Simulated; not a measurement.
# Cs2O4H6, r2SCAN with spin-orbit coupling: a self-consistent calculation at fixed positions

Program: an electronic-structure code (development build), plane waves with its own PAW datasets. The cell is a crystal's, with a point defect. It was generated, and needn't be a real material.

## Input

Lengths are in Å, energies in eV and positions fractional. Keys for the starting density, mixing and convergence are left out.

```yaml
crystal:
  lattice:
    - [-0.010475, 4.260217, -0.019218]
    - [4.129723, -0.010475, -0.040363]
    - [2.130868, 2.158793, -7.700829]
  atoms:
    - { symbol: Cs, position: [0.886154, 0.121539, 0.747376] }
    - { symbol: Cs, position: [0.122396, 0.879479, 0.24378] }
    - { symbol: O, position: [0.703619, 0.458909, 0.088668] }
    - { symbol: H, position: [0.461824, 0.712791, 0.583719] }
    - { symbol: O, position: [0.29283, 0.555514, 0.91255] }
    - { symbol: O, position: [0.54029, 0.286718, 0.413426] }
    - { symbol: H, position: [0.620301, 0.382045, 0.25099] }
    - { symbol: H, position: [0.374433, 0.624633, 0.748942] }
    - { symbol: O, position: [0.502301, 0.494469, 0.004126] }
    - { symbol: H, position: [0.500272, 0.99013, 0.498901] }
    - { symbol: H, position: [0.005838, 0.499851, 0.001239] }
    - { symbol: H, position: [0.508867, 0.505041, 0.496707] }
kpoints:
  mp_grid: { grid: [5, 5, 3], shift: [0.5, 0.0, 0.0] }
magnetization:
  noncollinear: true
  spin_orbit: true
scf:
  occupations: { method: fermi_dirac, width: 0.037 }
hamiltonian:
  pseudopotentials: { kind: paw_fr }
  xc: r2scan
basis:
  ecutwfc: 500
```

## Result

- Free energy: -13702.8256 eV per cell, -1141.9021 eV per atom (its zero depends on the PAW datasets)
- Energy extrapolated to zero smearing: -13702.8256 eV per cell
- Valence electrons: 48
- k-points at the start of the run: 38
- Spin: spinor wavefunctions, with every site's spin moment under 0.01 μB

Electrons near each atom are the smooth valence density's integral over a sphere (radii in Å: Cs 1.40, O 0.95, H 0.66). The spheres may overlap, only waves up to 11 Å⁻¹ are summed, and the values aren't ionic charges.

| Atom | Electrons |
|---|---|
| Cs 1 | 6.72 |
| Cs 2 | 6.72 |
| O 3 | 6.28 |
| H 4 | 0.70 |
| O 5 | 6.07 |
| O 6 | 5.77 |
| H 7 | 0.78 |
| H 8 | 0.69 |
| O 9 | 6.66 |
| H 10 | 0.68 |
| H 11 | 0.76 |
| H 12 | 0.64 |

Long-wave Fourier components of the smooth valence density, as its integral over the cell times exp(-iG·r), in electrons:

| h k l | d, Å | Re | Im |
|---|---|---|---|
| 0 0 1 | 7.670 | 9.05 | -2.67 |
| 1 0 1 | 4.114 | 0.30 | 1.41 |
| 1 0 0 | 4.095 | -8.40 | 0.90 |
| 0 1 1 | 4.006 | -11.8 | 4.58 |
| 0 1 0 | 3.968 | -11.0 | -3.80 |
| 0 0 2 | 3.835 | 3.91 | 3.06 |
| 1 0 2 | 3.288 | -6.48 | -2.71 |
| 1 0 -1 | 3.259 | -1.97 | -3.27 |
| 0 1 2 | 3.243 | -11.4 | -2.44 |
| 0 1 -1 | 3.183 | -10.9 | 2.86 |
| 1 -1 0 | 2.973 | 3.82 | -3.87 |
| 1 1 1 | 2.957 | 4.41 | -3.54 |
| 1 -1 -1 | 2.779 | 16.5 | 2.85 |
| 1 1 2 | 2.778 | -9.47 | 2.76 |

This state isn't known to be the ground state.
